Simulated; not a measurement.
# Na3SO5FPbYb3, PBE +U: a self-consistent calculation at fixed positions

Program: an electronic-structure code (development build), plane waves with its own PAW datasets. The cell is a stack of two films. It was generated, and needn't be a real material.

## Input

Lengths are in Å, energies in eV and positions fractional. Keys for the starting density, mixing and convergence are left out.

```yaml
crystal:
  lattice:
    - [4.899477, -0.002237, -0.000365]
    - [-0.003188, 7.016965, -0.000552]
    - [-0.000574, -0.00061, 7.766988]
  atoms:
    - { symbol: Na, position: [0.421304, 0.530813, 0.301245] }
    - { symbol: Na, position: [0.923705, 0.783925, 0.09594] }
    - { symbol: Na, position: [0.404877, 0.029392, 0.301112] }
    - { symbol: S, position: [0.437302, 0.795777, 0.082256] }
    - { symbol: O, position: [0.217943, 0.287686, 0.370583] }
    - { symbol: O, position: [0.612176, 0.96831, 0.072936] }
    - { symbol: O, position: [0.239896, 0.767829, 0.242492] }
    - { symbol: O, position: [0.573813, 0.618589, 0.07917] }
    - { symbol: F, position: [0.924436, 0.294813, 0.086539] }
    - { symbol: Pb, position: [0.135103, 0.564377, 0.85691] }
    - { symbol: O, position: [0.647117, 0.046167, 0.859458] }
    - { symbol: Yb, position: [0.629923, 0.298478, 0.633838] }
    - { symbol: Yb, position: [0.64133, 0.802565, 0.645114] }
    - { symbol: Yb, position: [0.136497, 0.047693, 0.857373] }
kpoints:
  mp_grid: { grid: [4, 3, 3], shift: [0.0, 0.0, 0.5] }
magnetization:
  spin_polarized: false
scf:
  occupations: { method: methfessel_paxton, width: 0.038 }
hamiltonian:
  pseudopotentials: { kind: paw }
  xc: pbe
  hubbard:
    projectors: all-electron-ortho-atomic
    sites: [{ species: Yb, l: f, u_eff: 6.48 }]
basis:
  ecutwfc: 420
```

## Result

- Free energy: -62290.7869 eV per cell, -4449.3419 eV per atom (its zero depends on the PAW datasets)
- Energy extrapolated to zero smearing: -62290.7867 eV per cell
- Valence electrons: 156
- k-points at the start of the run: 19
- Spin: not polarised

Electrons near each atom are the smooth valence density's integral over a sphere (radii in Å: Na 1.40, S 1.32, O 0.95, F 0.96, Pb 1.40, Yb 1.40). The spheres may overlap, only waves up to 11 Å⁻¹ are summed, and the values aren't ionic charges.

| Atom | Electrons |
|---|---|
| Na 1 | 9.09 |
| Na 2 | 9.30 |
| Na 3 | 8.88 |
| S 4 | 9.10 |
| O 5 | 5.43 |
| O 6 | 5.97 |
| O 7 | 5.91 |
| O 8 | 6.08 |
| F 9 | 6.59 |
| Pb 10 | 12.05 |
| O 11 | 5.61 |
| Yb 12 | 22.05 |
| Yb 13 | 22.14 |
| Yb 14 | 22.13 |

Eigenvalues of the Hubbard occupation matrices (for one spin):

- Yb 12 4f: 0.99 1.00 1.00 1.00 1.00 1.00 1.00
- Yb 13 4f: 0.99 1.00 1.00 1.00 1.00 1.00 1.00
- Yb 14 4f: 0.99 0.99 1.00 1.00 1.00 1.00 1.00

Long-wave Fourier components of the smooth valence density, as its integral over the cell times exp(-iG·r), in electrons:

| h k l | d, Å | Re | Im |
|---|---|---|---|
| 0 0 1 | 7.767 | 15.4 | 23.8 |
| 0 1 0 | 7.017 | 17.7 | 7.76 |
| 0 1 -1 | 5.207 | 3.97 | 0.34 |
| 0 1 1 | 5.206 | 21.0 | 23.5 |
| 1 0 0 | 4.899 | -21.4 | 3.14 |
| 1 0 -1 | 4.144 | 48.4 | -17.1 |
| 1 0 1 | 4.144 | 9.62 | -11.4 |
| 1 -1 0 | 4.019 | 4.04 | 4.50 |
| 1 1 0 | 4.015 | -0.55 | -7.32 |
| 0 0 2 | 3.884 | -18.3 | -14.2 |
| 1 -1 -1 | 3.569 | -6.35 | -0.68 |
| 1 -1 1 | 3.569 | 3.28 | 8.26 |
| 1 1 -1 | 3.567 | 3.33 | -8.35 |
| 1 1 1 | 3.567 | 1.52 | -6.85 |

This state isn't known to be the ground state.
